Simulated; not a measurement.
# Eu2Au2O4, r2SCAN: a self-consistent calculation at fixed positions

Program: an electronic-structure code (development build), plane waves with its own PAW datasets. The cell is a known structure type with other elements put in, then strained and with its atoms displaced. It was generated, and needn't be a real material.

## Input

Lengths are in Å, energies in eV and positions fractional. Keys for the starting density, mixing and convergence are left out.

```yaml
crystal:
  lattice:
    - [4.056982, 0.030753, -0.02015]
    - [1.983599, -5.897399, 0.005652]
    - [0.029406, 0.015723, -5.986463]
  atoms:
    - { symbol: Eu, position: [0.316225, 0.374394, 0.756133] }
    - { symbol: Eu, position: [0.687842, 0.619382, 0.253389] }
    - { symbol: Au, position: [0.977404, 0.03595, 0.745584] }
    - { symbol: Au, position: [0.012859, 0.965373, 0.248467] }
    - { symbol: O, position: [0.120402, 0.759429, 0.011085] }
    - { symbol: O, position: [0.897005, 0.229694, 0.505057] }
    - { symbol: O, position: [0.877758, 0.238976, 0.995126] }
    - { symbol: O, position: [0.115903, 0.767104, 0.500472] }
kpoints:
  mp_grid: { grid: [5, 3, 3], shift: [0.5, 0.5, 0.5] }
magnetization:
  spin_polarized: false
scf:
  occupations: { method: fermi_dirac, width: 0.0216 }
  lower_state_search: standard
hamiltonian:
  pseudopotentials: { kind: paw }
  xc: r2scan
basis:
  ecutwfc: 500
```

## Result

- Free energy: -46143.7081 eV per cell, -5767.9635 eV per atom (its zero depends on the PAW datasets)
- Energy extrapolated to zero smearing: -46143.6942 eV per cell
- Valence electrons: 96
- k-points at the start of the run: 23
- Spin: not polarised

Electrons near each atom are the smooth valence density's integral over a sphere (radii in Å: Eu 1.40, Au 1.40, O 0.95). The spheres may overlap, only waves up to 11 Å⁻¹ are summed, and the values aren't ionic charges.

| Atom | Electrons |
|---|---|
| Eu 1 | 14.73 |
| Eu 2 | 14.72 |
| Au 3 | 18.57 |
| Au 4 | 18.51 |
| O 5 | 5.73 |
| O 6 | 5.76 |
| O 7 | 5.71 |
| O 8 | 5.71 |

Long-wave Fourier components of the smooth valence density, as its integral over the cell times exp(-iG·r), in electrons:

| h k l | d, Å | Re | Im |
|---|---|---|---|
| 0 0 1 | 5.986 | -0.05 | -0.04 |
| 0 1 0 | 5.912 | 14.0 | -0.51 |
| 0 1 -1 | 4.217 | -25.1 | -0.74 |
| 0 1 1 | 4.196 | 23.1 | -0.11 |
| 1 0 0 | 3.855 | 33.8 | 0.69 |
| 1 1 0 | 3.819 | 34.0 | 0.54 |
| 1 0 1 | 3.257 | 15.1 | -0.62 |
| 1 1 1 | 3.231 | -16.2 | 0.81 |
| 1 0 -1 | 3.225 | -16.5 | 0.07 |
| 1 1 -1 | 3.209 | 15.9 | 0.96 |
| 0 0 2 | 2.993 | -24.8 | -0.36 |
| 0 2 0 | 2.956 | 3.76 | -0.41 |
| 1 -1 0 | 2.849 | 27.6 | 0.42 |
| 1 2 0 | 2.806 | 26.5 | 0.92 |

This state isn't known to be the ground state.
